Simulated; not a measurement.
# Au4Er2Si4, PBE: a self-consistent calculation at fixed positions

Program: an electronic-structure code (development build), plane waves with its own PAW datasets. The cell matches entry 1510395 of the Crystallography Open Database, at 0.960 times its volume per atom.

## Input

Lengths are in Å, energies in eV and positions fractional. Keys for the starting density, mixing and convergence are left out.

```yaml
crystal:
  lattice:
    - [0.0, 0.0, 10.03268241]
    - [4.18669657, 0.0, 0.0]
    - [0.0, 4.18669657, 0.0]
  atoms:
    - { symbol: Au, position: [0.25, 0.0, 0.5] }
    - { symbol: Au, position: [0.75, 0.5, 0.0] }
    - { symbol: Au, position: [0.25, 0.5, 0.0] }
    - { symbol: Au, position: [0.75, 0.0, 0.5] }
    - { symbol: Er, position: [0.0, 0.0, 0.0] }
    - { symbol: Er, position: [0.5, 0.5, 0.5] }
    - { symbol: Si, position: [0.39, 0.0, 0.0] }
    - { symbol: Si, position: [0.89, 0.5, 0.5] }
    - { symbol: Si, position: [0.11, 0.5, 0.5] }
    - { symbol: Si, position: [0.61, 0.0, 0.0] }
kpoints:
  mp_grid: { grid: [2, 4, 4], shift: [0.0, 0.0, 0.0] }
magnetization:
  spin_polarized: true
scf:
  occupations: { method: fermi_dirac }
hamiltonian:
  pseudopotentials: { kind: paw }
  xc: pbe
basis:
  ecutwfc: 420
```

## Result

- Free energy: -79320.3712 eV per cell, -7932.0371 eV per atom (its zero depends on the PAW datasets)
- Energy extrapolated to zero smearing: -79320.2285 eV per cell
- Valence electrons: 136
- k-points at the start of the run: 20 (the crystal's symmetry wasn't imposed)
- Spin: collinear
- Total spin moment of the cell: about 5.1 μB

Electrons near each atom are the smooth valence density's integral over a sphere (radii in Å: Au 1.40, Er 1.40, Si 1.40). The spheres may overlap, only waves up to 11 Å⁻¹ are summed, and the values aren't ionic charges. The spin moments are the program's own, from other spheres that don't overlap.

| Atom | Electrons | Spin moment, μB |
|---|---|---|
| Au 1 | 18.12 | 0.00 |
| Au 2 | 18.12 | 0.00 |
| Au 3 | 18.12 | 0.00 |
| Au 4 | 18.12 | 0.00 |
| Er 5 | 19.92 | 2.54 |
| Er 6 | 19.92 | 2.54 |
| Si 7 | 3.78 | 0.00 |
| Si 8 | 3.78 | 0.00 |
| Si 9 | 3.78 | 0.00 |
| Si 10 | 3.78 | 0.00 |

Long-wave Fourier components of the smooth valence density, as the integral over the cell of the density times exp(-iG·r), in electrons:

| h k l | d, Å | Re | Im |
|---|---|---|---|
| 2 0 0 | 5.016 | -24.2 | 0.00 |
| 1 0 1 | 3.864 | 27.5 | 0.00 |
| 1 0 -1 | 3.864 | 27.5 | 0.00 |
| 1 1 0 | 3.864 | 27.5 | 0.00 |
| 1 -1 0 | 3.864 | 27.5 | 0.00 |
| 0 1 1 | 2.960 | -13.5 | 0.00 |
| 0 1 -1 | 2.960 | -13.5 | 0.00 |
| 3 0 1 | 2.613 | 27.3 | 0.00 |
| 3 0 -1 | 2.613 | 27.3 | 0.00 |
| 3 1 0 | 2.613 | 27.3 | 0.00 |
| 3 -1 0 | 2.613 | 27.3 | 0.00 |
| 2 1 1 | 2.550 | 65.8 | 0.00 |
| 2 1 -1 | 2.550 | 65.8 | 0.00 |
| 2 -1 1 | 2.550 | 65.8 | 0.00 |

This state isn't known to be the ground state. An open f shell has many self-consistent states, and a run often ends in a higher one.
